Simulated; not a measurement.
# Ag3IS, Hartree-Fock: a self-consistent calculation at fixed positions

Program: an electronic-structure code (development build), plane waves with its own PAW datasets. The cell is strained, with displaced atoms. It was generated, and needn't be a real material.

## Input

Lengths are in Å, energies in eV and positions fractional. Keys for the starting density, mixing and convergence are left out.

```yaml
crystal:
  lattice:
    - [4.931108, -0.015555, -0.007653]
    - [-0.015555, 4.956455, 0.004345]
    - [-0.007653, 0.004345, 4.897517]
  atoms:
    - { symbol: Ag, position: [0.53702, 0.387693, 0.039376] }
    - { symbol: Ag, position: [0.998228, 0.48617, 0.353361] }
    - { symbol: Ag, position: [0.326536, 0.019793, 0.531812] }
    - { symbol: I, position: [0.015877, 0.042647, 0.023977] }
    - { symbol: S, position: [0.57214, 0.564263, 0.525617] }
kpoints:
  mp_grid: { grid: [3, 2, 3], shift: [0, 0, 0] }
magnetization:
  spin_polarized: false
scf:
  occupations: { method: fermi_dirac }
hamiltonian:
  pseudopotentials: { kind: paw }
  xc: hf
basis:
  ecutwfc: 420
```

## Result

The hybrid ran on the mesh above. Its free energy and density were then corrected to a 4×4×4 mesh, by adding the change that a PBE run showed between the two meshes.

- Free energy: -30939.7405 eV per cell, -6187.9481 eV per atom (its zero depends on the PAW datasets)
- Valence electrons: 80
- k-points at the start of the run: 10
- Spin: not polarised

Electrons near each atom are the smooth valence density's integral over a sphere (radii in Å: Ag 1.40, I 1.40, S 1.32). The spheres may overlap, only waves up to 11 Å⁻¹ are summed, and the values aren't ionic charges.

| Atom | Electrons |
|---|---|
| Ag 1 | 18.04 |
| Ag 2 | 18.18 |
| Ag 3 | 18.00 |
| I 4 | 15.21 |
| S 5 | 5.49 |

Long-wave Fourier components of the smooth valence density, as its integral over the cell times exp(-iG·r), in electrons:

| h k l | d, Å | Re | Im |
|---|---|---|---|
| 0 1 0 | 4.956 | -3.32 | -15.7 |
| 1 0 0 | 4.931 | 2.49 | -9.71 |
| 0 0 1 | 4.897 | -0.87 | -14.9 |
| 1 -1 0 | 3.507 | 4.14 | -21.6 |
| 0 1 1 | 3.487 | -5.08 | 3.64 |
| 1 1 0 | 3.485 | 3.43 | -13.2 |
| 0 1 -1 | 3.481 | 1.95 | -24.9 |
| 1 0 -1 | 3.480 | -4.04 | 23.8 |
| 1 0 1 | 3.470 | 1.86 | 1.33 |
| 1 -1 -1 | 2.856 | 24.8 | -3.24 |
| 1 -1 1 | 2.847 | 26.5 | 8.88 |
| 1 1 -1 | 2.841 | 29.9 | 9.82 |
| 1 1 1 | 2.838 | 34.2 | 18.9 |
| 0 2 0 | 2.478 | 31.3 | 4.53 |

This state isn't known to be the ground state.
